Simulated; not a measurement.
# O6Ti2La2, PBE: a self-consistent calculation at fixed positions

Program: an electronic-structure code (development build), plane waves with its own PAW datasets. The cell is strained, with displaced atoms. It was generated, and needn't be a real material.

## Input

Lengths are in Å, energies in eV and positions fractional. Keys for the starting density, mixing and convergence are left out.

```yaml
crystal:
  lattice:
    - [4.03899, -0.049734, -3.930311]
    - [-0.029052, 3.975203, 0.020682]
    - [4.09112, -0.00837, 3.982441]
  atoms:
    - { symbol: O, position: [0.238892, 0.504825, 0.241263] }
    - { symbol: O, position: [0.757508, 0.533826, 0.727637] }
    - { symbol: O, position: [0.245741, 0.521413, 0.734644] }
    - { symbol: O, position: [0.759016, 0.476909, 0.239457] }
    - { symbol: O, position: [0.000953, 0.018116, 0.472348] }
    - { symbol: O, position: [0.50831, 0.00212, 0.997704] }
    - { symbol: Ti, position: [0.001601, 0.529841, 0.493083] }
    - { symbol: Ti, position: [0.507214, 0.49605, 0.007379] }
    - { symbol: La, position: [0.992119, 0.986582, 0.994781] }
    - { symbol: La, position: [0.502285, 0.020087, 0.514645] }
kpoints:
  mp_grid: { grid: [3, 5, 3], shift: [0.5, 0.0, 0.5] }
magnetization:
  spin_polarized: false
scf:
  occupations: { method: fermi_dirac }
  lower_state_search: "off"
hamiltonian:
  pseudopotentials: { kind: paw }
  xc: pbe
basis:
  ecutwfc: 420
```

## Result

- Free energy: -20920.6075 eV per cell, -2092.0608 eV per atom (its zero depends on the PAW datasets)
- Energy extrapolated to zero smearing: -20920.5207 eV per cell
- Valence electrons: 82
- k-points at the start of the run: 23
- Spin: not polarised

Electrons near each atom are the smooth valence density's integral over a sphere (radii in Å: O 0.95, Ti 1.40, La 1.40). The spheres may overlap, only waves up to 11 Å⁻¹ are summed, and the values aren't ionic charges.

| Atom | Electrons |
|---|---|
| O 1 | 5.71 |
| O 2 | 5.72 |
| O 3 | 5.68 |
| O 4 | 5.71 |
| O 5 | 5.71 |
| O 6 | 5.71 |
| Ti 7 | 12.12 |
| Ti 8 | 11.71 |
| La 9 | 8.12 |
| La 10 | 8.11 |

Long-wave Fourier components of the smooth valence density, as its integral over the cell times exp(-iG·r), in electrons:

| h k l | d, Å | Re | Im |
|---|---|---|---|
| 0 0 1 | 5.707 | -0.53 | -0.88 |
| 1 0 0 | 5.633 | 1.13 | 1.11 |
| 1 0 1 | 4.064 | -15.9 | -0.76 |
| 0 1 0 | 3.975 | -15.8 | 1.72 |
| 1 0 -1 | 3.956 | -16.0 | 2.41 |
| 1 -1 0 | 3.275 | -1.28 | -1.82 |
| 0 1 -1 | 3.266 | 2.71 | -1.08 |
| 0 1 1 | 3.258 | -1.67 | 0.23 |
| 1 1 0 | 3.221 | -0.32 | 2.50 |
| 1 -1 1 | 2.863 | 12.5 | 1.14 |
| 0 0 2 | 2.854 | 12.5 | -2.01 |
| 1 1 1 | 2.821 | 12.1 | -2.52 |
| 1 -1 -1 | 2.819 | 12.1 | 0.60 |
| 2 0 0 | 2.817 | 12.3 | -0.95 |

This state isn't known to be the ground state.
